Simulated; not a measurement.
# Be2K2F8Pb, PBE: a self-consistent calculation at fixed positions

Program: an electronic-structure code (development build), plane waves with its own PAW datasets. The cell is disordered. It was generated, and needn't be a real material.

## Input

Lengths are in Å, energies in eV and positions fractional. Keys for the starting density, mixing and convergence are left out.

```yaml
crystal:
  lattice:
    - [5.326851, 0.043299, -0.064924]
    - [0.534741, 6.00709, -0.344549]
    - [0.46377, 0.027549, 5.703839]
  atoms:
    - { symbol: Be, position: [0.83492, 0.496621, 0.997369] }
    - { symbol: Be, position: [0.144598, 0.066601, 0.024188] }
    - { symbol: K, position: [0.24878, 0.638041, 0.681666] }
    - { symbol: K, position: [0.660619, 0.078828, 0.799903] }
    - { symbol: F, position: [0.113937, 0.810237, 0.253626] }
    - { symbol: F, position: [0.669396, 0.303244, 0.221561] }
    - { symbol: Pb, position: [0.177357, 0.136009, 0.466875] }
    - { symbol: F, position: [0.070675, 0.447436, 0.250716] }
    - { symbol: F, position: [0.568597, 0.021791, 0.267584] }
    - { symbol: F, position: [0.358644, 0.305899, 0.149373] }
    - { symbol: F, position: [0.399344, 0.815995, 0.087044] }
    - { symbol: F, position: [0.583107, 0.732792, 0.311853] }
    - { symbol: F, position: [0.797875, 0.384113, 0.47819] }
kpoints:
  mp_grid: { grid: [4, 3, 3], shift: [0.0, 0.5, 0.5] }
magnetization:
  spin_polarized: false
scf:
  occupations: { method: fermi_dirac }
  lower_state_search: "off"
hamiltonian:
  pseudopotentials: { kind: paw }
  xc: pbe
basis:
  ecutwfc: 420
```

## Result

- Free energy: -21614.9186 eV per cell, -1662.6860 eV per atom (its zero depends on the PAW datasets)
- Energy extrapolated to zero smearing: -21614.7860 eV per cell
- Valence electrons: 92
- k-points at the start of the run: 19
- Spin: not polarised

Electrons near each atom are the smooth valence density's integral over a sphere (radii in Å: Be 1.31, K 1.40, F 0.96, Pb 1.40). The spheres may overlap, only waves up to 11 Å⁻¹ are summed, and the values aren't ionic charges.

| Atom | Electrons |
|---|---|
| Be 1 | 1.26 |
| Be 2 | 1.52 |
| K 3 | 7.86 |
| K 4 | 7.91 |
| F 5 | 6.67 |
| F 6 | 6.65 |
| Pb 7 | 11.98 |
| F 8 | 6.69 |
| F 9 | 6.66 |
| F 10 | 6.69 |
| F 11 | 6.71 |
| F 12 | 6.60 |
| F 13 | 6.64 |

Long-wave Fourier components of the smooth valence density, as its integral over the cell times exp(-iG·r), in electrons:

| h k l | d, Å | Re | Im |
|---|---|---|---|
| 0 1 0 | 6.004 | 4.49 | -8.15 |
| 0 0 1 | 5.701 | -8.62 | -30.7 |
| 1 0 0 | 5.288 | -8.80 | -8.90 |
| 0 1 -1 | 4.246 | 4.20 | 4.58 |
| 1 1 0 | 4.183 | -1.05 | -4.34 |
| 0 1 1 | 4.031 | -0.25 | 7.03 |
| 1 0 1 | 4.028 | -12.7 | 4.94 |
| 1 -1 0 | 3.784 | -18.1 | 2.23 |
| 1 0 -1 | 3.742 | -8.29 | -4.60 |
| 1 1 1 | 3.409 | -6.62 | 19.3 |
| 1 1 -1 | 3.337 | 7.45 | 4.18 |
| 1 -1 1 | 3.285 | -11.0 | 3.37 |
| 1 -1 -1 | 3.035 | 1.46 | 1.57 |
| 0 2 0 | 3.002 | -9.55 | 3.71 |

This state isn't known to be the ground state.
